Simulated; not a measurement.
# HgCs2F6, r2SCAN: a self-consistent calculation at fixed positions

Program: an electronic-structure code (development build), plane waves with its own PAW datasets. The cell is a known structure type with other elements put in, then strained and with its atoms displaced. It was generated, and needn't be a real material.

## Input

Lengths are in Å, energies in eV and positions fractional. Keys for the starting density, mixing and convergence are left out.

```yaml
crystal:
  lattice:
    - [0.117817, 4.541619, 4.466562]
    - [4.581783, 0.045813, 4.538566]
    - [4.594343, 4.626184, 0.033252]
  atoms:
    - { symbol: Hg, position: [0.954269, 0.033861, 0.005379] }
    - { symbol: Cs, position: [0.239038, 0.220481, 0.264938] }
    - { symbol: Cs, position: [0.755001, 0.744149, 0.747323] }
    - { symbol: F, position: [0.801593, 0.225572, 0.211406] }
    - { symbol: F, position: [0.217462, 0.778005, 0.191422] }
    - { symbol: F, position: [0.208662, 0.809818, 0.781778] }
    - { symbol: F, position: [0.78433, 0.238124, 0.756923] }
    - { symbol: F, position: [0.206946, 0.20165, 0.772055] }
    - { symbol: F, position: [0.780047, 0.803873, 0.212672] }
kpoints:
  mp_grid: { grid: [4, 4, 4], shift: [0.5, 0.0, 0.5] }
magnetization:
  spin_polarized: false
scf:
  occupations: { method: fermi_dirac, width: 0.0986 }
  lower_state_search: "off"
hamiltonian:
  pseudopotentials: { kind: paw }
  xc: r2scan
basis:
  ecutwfc: 500
```

## Result

- Free energy: -30056.4793 eV per cell, -3339.6088 eV per atom (its zero depends on the PAW datasets)
- Energy extrapolated to zero smearing: -30056.3742 eV per cell
- Valence electrons: 80
- k-points at the start of the run: 32
- Spin: not polarised

Electrons near each atom are the smooth valence density's integral over a sphere (radii in Å: Hg 1.40, Cs 1.40, F 0.96). The spheres may overlap, only waves up to 11 Å⁻¹ are summed, and the values aren't ionic charges.

| Atom | Electrons |
|---|---|
| Hg 1 | 19.80 |
| Cs 2 | 6.69 |
| Cs 3 | 6.68 |
| F 4 | 6.80 |
| F 5 | 6.71 |
| F 6 | 6.70 |
| F 7 | 6.76 |
| F 8 | 6.73 |
| F 9 | 6.78 |

Long-wave Fourier components of the smooth valence density, as its integral over the cell times exp(-iG·r), in electrons:

| h k l | d, Å | Re | Im |
|---|---|---|---|
| 1 1 1 | 5.300 | 26.6 | 1.02 |
| 0 0 1 | 5.248 | 23.8 | 0.12 |
| 0 1 0 | 5.231 | 26.1 | -3.85 |
| 1 0 0 | 5.120 | 25.7 | 4.51 |
| 1 0 1 | 4.559 | 18.2 | 3.28 |
| 0 1 1 | 4.527 | 18.6 | -1.75 |
| 1 1 0 | 4.485 | 19.8 | -2.98 |
| 1 1 2 | 3.260 | 10.9 | 0.17 |
| 1 2 1 | 3.224 | 12.0 | 1.67 |
| 0 1 -1 | 3.212 | 10.2 | 0.14 |
| 2 1 1 | 3.183 | 10.7 | 1.08 |
| 1 -1 0 | 3.167 | 8.70 | 4.92 |
| 1 0 -1 | 3.149 | 9.73 | 3.09 |
| 1 2 2 | 2.767 | 13.9 | 0.44 |

This state isn't known to be the ground state.
